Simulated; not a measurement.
# N4Y2Na2, a composed functional: a self-consistent calculation at fixed positions

Program: an electronic-structure code (development build), plane waves with its own PAW datasets. The cell is a known structure type with other elements put in, at an estimated volume. It was generated, and needn't be a real material.

## Input

Lengths are in Å, energies in eV and positions fractional. Keys for the starting density, mixing and convergence are left out.

```yaml
crystal:
  lattice:
    - [0.0, 4.625771, 0.0]
    - [4.625771, 0.0, 0.0]
    - [2.312886, 2.312886, -5.220133]
  atoms:
    - { symbol: "N", position: [0.219, 0.219, 0.562] }
    - { symbol: "N", position: [0.969, 0.469, 0.062] }
    - { symbol: "N", position: [0.531, 0.031, 0.938] }
    - { symbol: "N", position: [0.781, 0.781, 0.438] }
    - { symbol: "Y", position: [0.0, 0.0, 0.0] }
    - { symbol: "Y", position: [0.75, 0.25, 0.5] }
    - { symbol: Na, position: [0.5, 0.5, 0.0] }
    - { symbol: Na, position: [0.25, 0.75, 0.5] }
kpoints:
  mp_grid: { grid: [4, 4, 4], shift: [0.0, 0.0, 0.5] }
magnetization:
  spin_polarized: false
scf:
  occupations: { method: fermi_dirac }
  lower_state_search: "off"
hamiltonian:
  pseudopotentials: { kind: paw }
  xc:
    exchange: { pbe: { weight: 1.0, kappa: 0.775, mu: 0.131 } }
    correlation: pbesol
basis:
  ecutwfc: 420
```

## Result

- Free energy: -12071.2709 eV per cell, -1508.9089 eV per atom (its zero depends on the PAW datasets)
- Energy extrapolated to zero smearing: -12071.1580 eV per cell
- Valence electrons: 60
- k-points at the start of the run: 11
- Spin: not polarised

Electrons near each atom are the smooth valence density's integral over a sphere (radii in Å: N 1.02, Y 1.40, Na 1.40). The spheres may overlap, only waves up to 11 Å⁻¹ are summed, and the values aren't ionic charges.

| Atom | Electrons |
|---|---|
| N 1 | 4.65 |
| N 2 | 4.65 |
| N 3 | 4.65 |
| N 4 | 4.65 |
| Y 5 | 9.24 |
| Y 6 | 9.24 |
| Na 7 | 8.60 |
| Na 8 | 8.60 |

Long-wave Fourier components of the smooth valence density, as its integral over the cell times exp(-iG·r), in electrons:

| h k l | d, Å | Re | Im |
|---|---|---|---|
| 0 1 0 | 4.229 | 1.39 | -1.39 |
| 0 1 1 | 4.229 | 1.39 | 1.39 |
| 1 0 0 | 4.229 | 1.39 | 1.39 |
| 1 0 1 | 4.229 | 1.39 | -1.39 |
| 0 1 2 | 2.781 | -5.19 | 5.19 |
| 0 1 -1 | 2.781 | -5.19 | -5.19 |
| 1 0 2 | 2.781 | -5.19 | -5.19 |
| 1 0 -1 | 2.781 | -5.19 | 5.19 |
| 1 1 0 | 2.772 | 10.8 | 0.00 |
| 1 1 2 | 2.772 | 10.8 | 0.00 |
| 1 -1 1 | 2.772 | 10.8 | 0.00 |
| 1 -1 -1 | 2.772 | 10.8 | 0.00 |
| 0 0 2 | 2.610 | 30.0 | 0.00 |
| 0 2 1 | 2.313 | 29.4 | 0.00 |

This state isn't known to be the ground state.
